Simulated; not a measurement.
# Br4Se4, r2SCAN with spin-orbit coupling: a self-consistent calculation at fixed positions

Program: an electronic-structure code (development build), plane waves with its own PAW datasets. The cell is strained, with displaced atoms. It was generated, and needn't be a real material.

## Input

Lengths are in Å, energies in eV and positions fractional. Keys for the starting density, mixing and convergence are left out.

```yaml
crystal:
  lattice:
    - [-13.901648, -0.003193, -0.009361]
    - [0.001001, -3.34469, 2.640491]
    - [0.002531, 3.341588, 2.636551]
  atoms:
    - { symbol: Br, position: [0.839733, 0.909538, 0.091869] }
    - { symbol: Br, position: [0.164752, 0.044796, 0.929296] }
    - { symbol: Br, position: [0.671985, 0.437612, 0.562638] }
    - { symbol: Br, position: [0.33833, 0.568284, 0.442866] }
    - { symbol: Se, position: [0.944184, 0.184138, 0.48205] }
    - { symbol: Se, position: [0.048256, 0.412859, 0.216981] }
    - { symbol: Se, position: [0.555691, 0.69089, 0.954636] }
    - { symbol: Se, position: [0.456481, 0.964766, 0.693268] }
kpoints:
  mp_grid: { grid: [2, 4, 4], shift: [0.5, 0.5, 0.5] }
magnetization:
  noncollinear: true
  spin_orbit: true
scf:
  occupations: { method: methfessel_paxton, width: 0.1607 }
hamiltonian:
  pseudopotentials: { kind: paw_fr }
  xc: r2scan
basis:
  ecutwfc: 500
```

## Result

- Free energy: -33057.7240 eV per cell, -4132.2155 eV per atom (its zero depends on the PAW datasets)
- Energy extrapolated to zero smearing: -33057.7240 eV per cell
- Valence electrons: 92
- k-points at the start of the run: 16
- Spin: spinor wavefunctions, with every site's spin moment under 0.01 μB

Electrons near each atom are the smooth valence density's integral over a sphere (radii in Å: Br 1.40, Se 1.40). The spheres may overlap, only waves up to 11 Å⁻¹ are summed, and the values aren't ionic charges.

| Atom | Electrons |
|---|---|
| Br 1 | 6.09 |
| Br 2 | 6.03 |
| Br 3 | 6.04 |
| Br 4 | 6.01 |
| Se 5 | 15.10 |
| Se 6 | 15.05 |
| Se 7 | 14.97 |
| Se 8 | 14.94 |

Long-wave Fourier components of the smooth valence density, as its integral over the cell times exp(-iG·r), in electrons:

| h k l | d, Å | Re | Im |
|---|---|---|---|
| 1 0 0 | 13.902 | 0.19 | 1.94 |
| 2 0 0 | 6.951 | 35.5 | -0.20 |
| 3 0 0 | 4.634 | -0.90 | 2.31 |
| 0 1 0 | 4.145 | 1.91 | -2.33 |
| 0 0 1 | 4.140 | -2.74 | 1.25 |
| 1 -1 0 | 3.973 | -3.99 | 29.4 |
| 1 1 0 | 3.971 | -6.53 | -30.5 |
| 1 0 -1 | 3.969 | -8.27 | 27.6 |
| 1 0 1 | 3.966 | -9.04 | -27.9 |
| 2 -1 0 | 3.561 | -1.82 | 19.9 |
| 2 0 -1 | 3.559 | 2.51 | -20.0 |
| 2 1 0 | 3.559 | 6.29 | 14.0 |
| 2 0 1 | 3.555 | -5.18 | -17.3 |
| 4 0 0 | 3.475 | 5.75 | 0.17 |

This state isn't known to be the ground state.
